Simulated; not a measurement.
# Pd3Cs3Ge3, r2SCAN: a self-consistent calculation at fixed positions

Program: an electronic-structure code (development build), plane waves with its own PAW datasets. The cell is a known structure type with other elements put in, then strained and with its atoms displaced. It was generated, and needn't be a real material.

## Input

Lengths are in Å, energies in eV and positions fractional. Keys for the starting density, mixing and convergence are left out.

```yaml
crystal:
  lattice:
    - [8.060104, -0.013879, -0.004615]
    - [-4.042072, 6.885107, 0.096212]
    - [-0.002586, 0.060756, 4.489628]
  atoms:
    - { symbol: Pd, position: [0.215106, 0.944548, 0.430825] }
    - { symbol: Pd, position: [0.757675, 0.76463, 0.537143] }
    - { symbol: Pd, position: [0.018315, 0.285397, 0.495307] }
    - { symbol: Cs, position: [0.580897, 0.990175, 0.035278] }
    - { symbol: Cs, position: [0.38726, 0.439186, 0.898352] }
    - { symbol: Cs, position: [0.989834, 0.608647, 0.931128] }
    - { symbol: Ge, position: [0.38526, 0.695062, 0.473889] }
    - { symbol: Ge, position: [0.692551, 0.377122, 0.422451] }
    - { symbol: Ge, position: [0.997133, 0.995015, 0.969795] }
kpoints:
  mp_grid: { grid: [3, 3, 4], shift: [0.5, 0.0, 0.0] }
magnetization:
  spin_polarized: false
scf:
  occupations: { method: fermi_dirac }
  lower_state_search: "off"
hamiltonian:
  pseudopotentials: { kind: paw }
  xc: r2scan
basis:
  ecutwfc: 500
```

## Result

- Free energy: -50917.7386 eV per cell, -5657.5265 eV per atom (its zero depends on the PAW datasets)
- Energy extrapolated to zero smearing: -50917.6202 eV per cell
- Valence electrons: 123
- k-points at the start of the run: 19
- Spin: not polarised

Electrons near each atom are the smooth valence density's integral over a sphere (radii in Å: Pd 1.40, Cs 1.40, Ge 1.40). The spheres may overlap, only waves up to 11 Å⁻¹ are summed, and the values aren't ionic charges.

| Atom | Electrons |
|---|---|
| Pd 1 | 17.07 |
| Pd 2 | 17.13 |
| Pd 3 | 17.06 |
| Cs 4 | 6.75 |
| Cs 5 | 6.75 |
| Cs 6 | 6.77 |
| Ge 7 | 12.80 |
| Ge 8 | 12.60 |
| Ge 9 | 12.59 |

Long-wave Fourier components of the smooth valence density, as its integral over the cell times exp(-iG·r), in electrons:

| h k l | d, Å | Re | Im |
|---|---|---|---|
| 1 -1 0 | 6.964 | 11.1 | 2.05 |
| 1 0 0 | 6.943 | 15.0 | 1.54 |
| 0 1 0 | 6.876 | 7.67 | 11.8 |
| 0 0 1 | 4.488 | -38.6 | -4.21 |
| 2 -1 0 | 4.030 | 14.7 | 9.75 |
| 1 -2 0 | 3.991 | 6.87 | -19.3 |
| 1 1 0 | 3.979 | 14.0 | -23.8 |
| 0 1 1 | 3.806 | 5.57 | -9.25 |
| 1 -1 -1 | 3.798 | 12.6 | -13.0 |
| 1 0 1 | 3.792 | -0.51 | 3.13 |
| 1 -1 1 | 3.748 | -2.36 | 7.93 |
| 1 0 -1 | 3.748 | 6.09 | -5.55 |
| 0 1 -1 | 3.713 | 12.8 | -2.45 |
| 2 -2 0 | 3.482 | -11.6 | 4.58 |

This state isn't known to be the ground state.
